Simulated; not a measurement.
# HfGa3Ca2Cl2F2, r2SCAN: a self-consistent calculation at fixed positions

Program: an electronic-structure code (development build), plane waves with its own PAW datasets. The cell is a stack of two films. It was generated, and needn't be a real material.

## Input

Lengths are in Å, energies in eV and positions fractional. Keys for the starting density, mixing and convergence are left out.

```yaml
crystal:
  lattice:
    - [3.880901, -0.102145, -0.014824]
    - [0.102145, -3.776357, 0.078394]
    - [-0.04506, -0.238289, 12.094571]
  atoms:
    - { symbol: Hf, position: [0.38787, 0.236198, 0.282895] }
    - { symbol: Ga, position: [0.865942, 0.746977, 0.285021] }
    - { symbol: Ga, position: [0.390822, 0.764171, 0.096295] }
    - { symbol: Ga, position: [0.8814, 0.233665, 0.091066] }
    - { symbol: Ca, position: [0.689572, 0.606727, 0.796099] }
    - { symbol: Ca, position: [0.17821, 0.11795, 0.56022] }
    - { symbol: Cl, position: [0.704004, 0.614212, 0.474553] }
    - { symbol: Cl, position: [0.1837, 0.097003, 0.889657] }
    - { symbol: F, position: [0.701424, 0.107258, 0.681749] }
    - { symbol: F, position: [0.210948, 0.636538, 0.67049] }
kpoints:
  mp_grid: { grid: [5, 5, 2], shift: [0.5, 0.5, 0.5] }
magnetization:
  spin_polarized: false
scf:
  occupations: { method: fermi_dirac }
  lower_state_search: "off"
hamiltonian:
  pseudopotentials: { kind: paw }
  xc: r2scan
total_charge: -1
basis:
  ecutwfc: 500
```

## Result

- Free energy: -34534.2836 eV per cell, -3453.4284 eV per atom (its zero depends on the PAW datasets)
- Energy extrapolated to zero smearing: -34534.2304 eV per cell
- Valence electrons: 114
- k-points at the start of the run: 25
- Spin: not polarised

Electrons near each atom are the smooth valence density's integral over a sphere (radii in Å: Hf 1.40, Ga 1.40, Ca 1.40, Cl 1.28, F 0.96). The spheres may overlap, only waves up to 11 Å⁻¹ are summed, and the values aren't ionic charges.

| Atom | Electrons |
|---|---|
| Hf 1 | 24.10 |
| Ga 2 | 12.47 |
| Ga 3 | 12.13 |
| Ga 4 | 12.12 |
| Ca 5 | 8.43 |
| Ca 6 | 8.55 |
| Cl 7 | 6.38 |
| Cl 8 | 6.32 |
| F 9 | 6.78 |
| F 10 | 6.78 |

Long-wave Fourier components of the smooth valence density, as its integral over the cell times exp(-iG·r), in electrons:

| h k l | d, Å | Re | Im |
|---|---|---|---|
| 0 0 1 | 12.087 | -0.62 | -23.0 |
| 0 0 2 | 6.043 | -25.1 | -11.4 |
| 0 0 3 | 4.029 | 11.8 | 6.08 |
| 1 0 0 | 3.877 | -8.07 | -4.62 |
| 0 1 0 | 3.770 | 4.30 | -8.73 |
| 1 0 -1 | 3.701 | 6.09 | -6.35 |
| 1 0 1 | 3.682 | -4.79 | 9.96 |
| 0 1 1 | 3.642 | -8.29 | -0.55 |
| 0 1 -1 | 3.558 | 10.8 | 3.34 |
| 1 0 -2 | 3.277 | 13.5 | 2.71 |
| 0 1 2 | 3.259 | 4.38 | -1.03 |
| 1 0 2 | 3.249 | 7.84 | -5.00 |
| 0 1 -2 | 3.142 | 2.19 | 7.93 |
| 0 0 4 | 3.022 | 4.00 | -29.9 |

This state isn't known to be the ground state.
